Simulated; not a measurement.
# Ba4Zr2Ga2N2, a composed functional: a self-consistent calculation at fixed positions

Program: an electronic-structure code (development build), plane waves with its own PAW datasets. The cell is a slab in vacuum. It was generated, and needn't be a real material.

## Input

Lengths are in Å, energies in eV and positions fractional. Keys for the starting density, mixing and convergence are left out.

```yaml
crystal:
  lattice:
    - [4.185558, 0.0, 0.0]
    - [-0.027581, -7.228535, 0.0]
    - [0.0, 0.0, 15.761376]
  atoms:
    - { symbol: Ba, position: [0.237462, 0.557948, 0.299016] }
    - { symbol: Ba, position: [0.749237, 0.009329, 0.255912] }
    - { symbol: Ba, position: [0.243542, 0.760434, 0.063659] }
    - { symbol: Ba, position: [0.73169, 0.819123, 0.491704] }
    - { symbol: Zr, position: [0.246634, 0.257157, 0.113872] }
    - { symbol: Zr, position: [0.740407, 0.329225, 0.43888] }
    - { symbol: Ga, position: [0.234817, 0.144679, 0.414779] }
    - { symbol: Ga, position: [0.739714, 0.435036, 0.142626] }
    - { symbol: "N", position: [0.243631, 0.8969, 0.372116] }
    - { symbol: "N", position: [0.748126, 0.676233, 0.181375] }
kpoints:
  mp_grid: { grid: [4, 3, 1], shift: [0.5, 0.5, 0.0] }
magnetization:
  spin_polarized: false
scf:
  occupations: { method: fermi_dirac }
  lower_state_search: "off"
hamiltonian:
  pseudopotentials: { kind: paw }
  xc: { exchange: r2scan, correlation: pbe }
basis:
  ecutwfc: 500
```

## Result

- Free energy: -40590.2658 eV per cell, -4059.0266 eV per atom (its zero depends on the PAW datasets)
- Energy extrapolated to zero smearing: -40590.0760 eV per cell
- Valence electrons: 100
- k-points at the start of the run: 6
- Spin: not polarised

Electrons near each atom are the smooth valence density's integral over a sphere (radii in Å: Ba 1.40, Zr 1.40, Ga 1.40, N 1.02). The spheres may overlap, only waves up to 11 Å⁻¹ are summed, and the values aren't ionic charges.

| Atom | Electrons |
|---|---|
| Ba 1 | 7.44 |
| Ba 2 | 7.43 |
| Ba 3 | 7.37 |
| Ba 4 | 7.37 |
| Zr 5 | 10.08 |
| Zr 6 | 10.08 |
| Ga 7 | 12.64 |
| Ga 8 | 12.78 |
| N 9 | 4.74 |
| N 10 | 4.79 |

Long-wave Fourier components of the smooth valence density, as its integral over the cell times exp(-iG·r), in electrons:

| h k l | d, Å | Re | Im |
|---|---|---|---|
| 0 0 1 | 15.761 | -10.4 | -59.6 |
| 0 0 2 | 7.881 | 7.91 | -2.83 |
| 0 1 0 | 7.229 | -3.11 | -9.43 |
| 0 1 1 | 6.571 | -20.3 | 9.68 |
| 0 1 -1 | 6.571 | -6.64 | -0.08 |
| 0 1 2 | 5.327 | 8.23 | 11.6 |
| 0 1 -2 | 5.327 | 2.07 | -20.2 |
| 0 0 3 | 5.254 | -17.9 | -31.2 |
| 0 1 3 | 4.250 | -8.25 | 8.02 |
| 0 1 -3 | 4.250 | 27.1 | 7.14 |
| 1 0 0 | 4.186 | 0.14 | 0.01 |
| 1 0 1 | 4.045 | -0.22 | -1.49 |
| 1 0 -1 | 4.045 | -0.25 | -0.69 |
| 0 0 4 | 3.940 | -15.3 | 12.9 |

This state isn't known to be the ground state.
